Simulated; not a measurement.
# PtF6Mn, r2SCAN: a self-consistent calculation at fixed positions

Program: an electronic-structure code (development build), plane waves with its own PAW datasets. The cell is a known structure type with other elements put in, then strained and with its atoms displaced. It was generated, and needn't be a real material.

## Input

Lengths are in Å, energies in eV and positions fractional. Keys for the starting density, mixing and convergence are left out.

```yaml
crystal:
  lattice:
    - [2.42058, 4.214659, 0.100801]
    - [-2.522205, 4.273332, 0.049649]
    - [0.081193, -2.748979, 4.595951]
  atoms:
    - { symbol: Pt, position: [0.00807, 0.959758, 0.981407] }
    - { symbol: F, position: [0.274878, 0.661195, 0.790874] }
    - { symbol: F, position: [0.862013, 0.250228, 0.743888] }
    - { symbol: F, position: [0.660824, 0.880294, 0.759991] }
    - { symbol: F, position: [0.784779, 0.372825, 0.296397] }
    - { symbol: F, position: [0.113729, 0.792725, 0.313759] }
    - { symbol: F, position: [0.352074, 0.127951, 0.231651] }
    - { symbol: Mn, position: [0.527861, 0.469553, 0.454354] }
kpoints:
  mp_grid: { grid: [5, 5, 4], shift: [0.0, 0.0, 0.5] }
magnetization:
  spin_polarized: false
scf:
  occupations: { method: fermi_dirac }
  lower_state_search: "off"
hamiltonian:
  pseudopotentials: { kind: paw }
  xc: r2scan
basis:
  ecutwfc: 500
```

## Result

- Free energy: -21291.2780 eV per cell, -2661.4098 eV per atom (its zero depends on the PAW datasets)
- Energy extrapolated to zero smearing: -21291.1724 eV per cell
- Valence electrons: 75
- k-points at the start of the run: 50
- Spin: not polarised

Electrons near each atom are the smooth valence density's integral over a sphere (radii in Å: Pt 1.40, F 0.96, Mn 1.40). The spheres may overlap, only waves up to 11 Å⁻¹ are summed, and the values aren't ionic charges.

| Atom | Electrons |
|---|---|
| Pt 1 | 18.46 |
| F 2 | 7.00 |
| F 3 | 6.75 |
| F 4 | 6.92 |
| F 5 | 6.94 |
| F 6 | 6.73 |
| F 7 | 6.79 |
| Mn 8 | 16.00 |

Long-wave Fourier components of the smooth valence density, as its integral over the cell times exp(-iG·r), in electrons:

| h k l | d, Å | Re | Im |
|---|---|---|---|
| 0 0 1 | 4.643 | 0.24 | -1.28 |
| 0 1 0 | 4.122 | 4.02 | 1.39 |
| 1 0 0 | 4.084 | 3.54 | 2.23 |
| 1 1 -1 | 4.018 | 1.24 | 2.79 |
| 1 1 0 | 3.681 | 29.9 | 0.23 |
| 0 1 -1 | 3.669 | 30.0 | 1.20 |
| 1 0 -1 | 3.556 | 25.5 | -7.01 |
| 1 0 1 | 2.736 | 10.9 | -1.79 |
| 0 1 1 | 2.709 | 12.8 | 7.94 |
| 1 1 -2 | 2.646 | 15.3 | -10.0 |
| 1 2 -1 | 2.480 | 6.26 | 2.72 |
| 1 -1 0 | 2.470 | 5.00 | -6.53 |
| 2 1 -1 | 2.429 | 0.65 | -1.12 |
| 1 1 1 | 2.367 | -4.42 | 2.51 |

This state isn't known to be the ground state.
